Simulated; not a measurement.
# YbPd3B, ωPBEh: a self-consistent calculation at fixed positions

Program: an electronic-structure code (development build), plane waves with its own PAW datasets. The cell is a known structure type with other elements put in, then strained and with its atoms displaced. It was generated, and needn't be a real material.

## Input

Lengths are in Å, energies in eV and positions fractional. Keys for the starting density, mixing and convergence are left out.

```yaml
crystal:
  lattice:
    - [3.936957, -0.05748, -0.005638]
    - [-0.05748, 4.069671, 0.029078]
    - [-0.005638, 0.029078, 3.970091]
  atoms:
    - { symbol: Yb, position: [0.00714, 0.004424, 0.01411], spin: 1.0 }
    - { symbol: Pd, position: [0.997172, 0.507567, 0.506806], spin: 1.0 }
    - { symbol: Pd, position: [0.491015, 0.999683, 0.514521], spin: 1.0 }
    - { symbol: Pd, position: [0.489257, 0.516383, 0.004667], spin: 1.0 }
    - { symbol: B, position: [0.513731, 0.4973, 0.481812] }
kpoints:
  mp_grid: { grid: [3, 3, 3], shift: [0, 0, 0] }
magnetization:
  spin_polarized: true
scf:
  occupations: { method: fermi_dirac }
hamiltonian:
  pseudopotentials: { kind: paw }
  xc: wpbeh
basis:
  ecutwfc: 420
```

## Result

The hybrid ran on the mesh above. Its free energy and density were then corrected to a 5×5×5 mesh, by adding the change that a PBE run showed between the two meshes.

- Free energy: -34860.8304 eV per cell, -6972.1661 eV per atom (its zero depends on the PAW datasets)
- Valence electrons: 81
- k-points at the start of the run: 14
- Spin: collinear, with every site's spin moment under 0.01 μB

Electrons near each atom are the smooth valence density's integral over a sphere (radii in Å: Yb 1.40, Pd 1.40, B 1.15). The spheres may overlap, only waves up to 11 Å⁻¹ are summed, and the values aren't ionic charges.

| Atom | Electrons |
|---|---|
| Yb 1 | 22.50 |
| Pd 2 | 18.00 |
| Pd 3 | 17.91 |
| Pd 4 | 17.99 |
| B 5 | 3.93 |

Long-wave Fourier components of the smooth valence density, as its integral over the cell times exp(-iG·r), in electrons:

| h k l | d, Å | Re | Im |
|---|---|---|---|
| 0 1 0 | 4.068 | 3.27 | 1.58 |
| 0 0 1 | 3.970 | 3.20 | -0.47 |
| 1 0 0 | 3.936 | 3.24 | -2.15 |
| 1 -1 0 | 2.870 | 6.00 | 0.13 |
| 0 1 1 | 2.862 | 6.09 | -0.20 |
| 0 1 -1 | 2.821 | 6.11 | 0.56 |
| 1 0 -1 | 2.799 | 5.99 | 0.30 |
| 1 0 1 | 2.791 | 5.94 | -2.60 |
| 1 1 0 | 2.789 | 6.02 | -1.95 |
| 1 -1 -1 | 2.339 | 40.1 | 5.33 |
| 1 -1 1 | 2.313 | 39.8 | -0.32 |
| 1 1 1 | 2.291 | 39.3 | -3.75 |
| 1 1 -1 | 2.273 | 39.2 | 1.76 |
| 0 2 0 | 2.034 | 35.2 | -2.89 |

This state isn't known to be the ground state.
